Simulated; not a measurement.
# Cd2Se2, a composed functional: a self-consistent calculation at fixed positions

Program: an electronic-structure code (development build), plane waves with its own PAW datasets. The cell matches entry 9008863 of the Crystallography Open Database, at 1.046 times its volume per atom.

## Input

Lengths are in Å, energies in eV and positions fractional. Keys for the starting density, mixing and convergence are left out.

```yaml
crystal:
  lattice:
    - [4.36453829, 0.0, 0.0]
    - [-2.18226915, 3.77980181, 0.0]
    - [0.0, 0.0, 7.12536252]
  atoms:
    - { symbol: Cd, position: [0.33333, 0.66667, 0.0] }
    - { symbol: Cd, position: [0.66666, 0.33333, 0.5] }
    - { symbol: Se, position: [0.33333, 0.66667, 0.385] }
    - { symbol: Se, position: [0.66666, 0.33333, 0.885] }
kpoints:
  mp_grid: { grid: [5, 5, 3], shift: [0.0, 0.0, 0.5] }
magnetization:
  spin_polarized: false
scf:
  occupations: { method: cold, width: 0.0249 }
  lower_state_search: "off"
hamiltonian:
  pseudopotentials: { kind: paw }
  xc: { exchange: r2scan, correlation: pbe }
basis:
  ecutwfc: 500
```

## Result

- Free energy: -27494.1371 eV per cell, -6873.5343 eV per atom (its zero depends on the PAW datasets)
- Energy extrapolated to zero smearing: -27494.1371 eV per cell
- Valence electrons: 72
- k-points at the start of the run: 10
- Spin: not polarised

Electrons near each atom are the smooth valence density's integral over a sphere (radii in Å: Cd 1.40, Se 1.40). The spheres may overlap, only waves up to 11 Å⁻¹ are summed, and the values aren't ionic charges.

| Atom | Electrons |
|---|---|
| Cd 1 | 18.63 |
| Cd 2 | 18.63 |
| Se 3 | 15.13 |
| Se 4 | 15.13 |

Long-wave Fourier components of the smooth valence density, as its integral over the cell times exp(-iG·r), in electrons:

| h k l | d, Å | Re | Im |
|---|---|---|---|
| 1 0 0 | 3.780 | -27.7 | 0.00 |
| 1 -1 0 | 3.780 | -27.7 | 0.00 |
| 0 1 0 | 3.780 | -27.7 | 0.00 |
| 0 0 2 | 3.563 | 32.7 | 24.0 |
| 1 0 1 | 3.339 | -13.4 | -9.69 |
| 1 0 -1 | 3.339 | 13.4 | -9.69 |
| 1 -1 1 | 3.339 | 13.4 | 9.69 |
| 1 -1 -1 | 3.339 | -13.4 | 9.69 |
| 0 1 1 | 3.339 | 13.4 | 9.69 |
| 0 1 -1 | 3.339 | -13.4 | 9.69 |
| 1 0 2 | 2.593 | -13.3 | -9.71 |
| 1 0 -2 | 2.593 | -13.3 | 9.71 |
| 1 -1 2 | 2.593 | -13.3 | -9.71 |
| 1 -1 -2 | 2.593 | -13.3 | 9.71 |

This state isn't known to be the ground state.
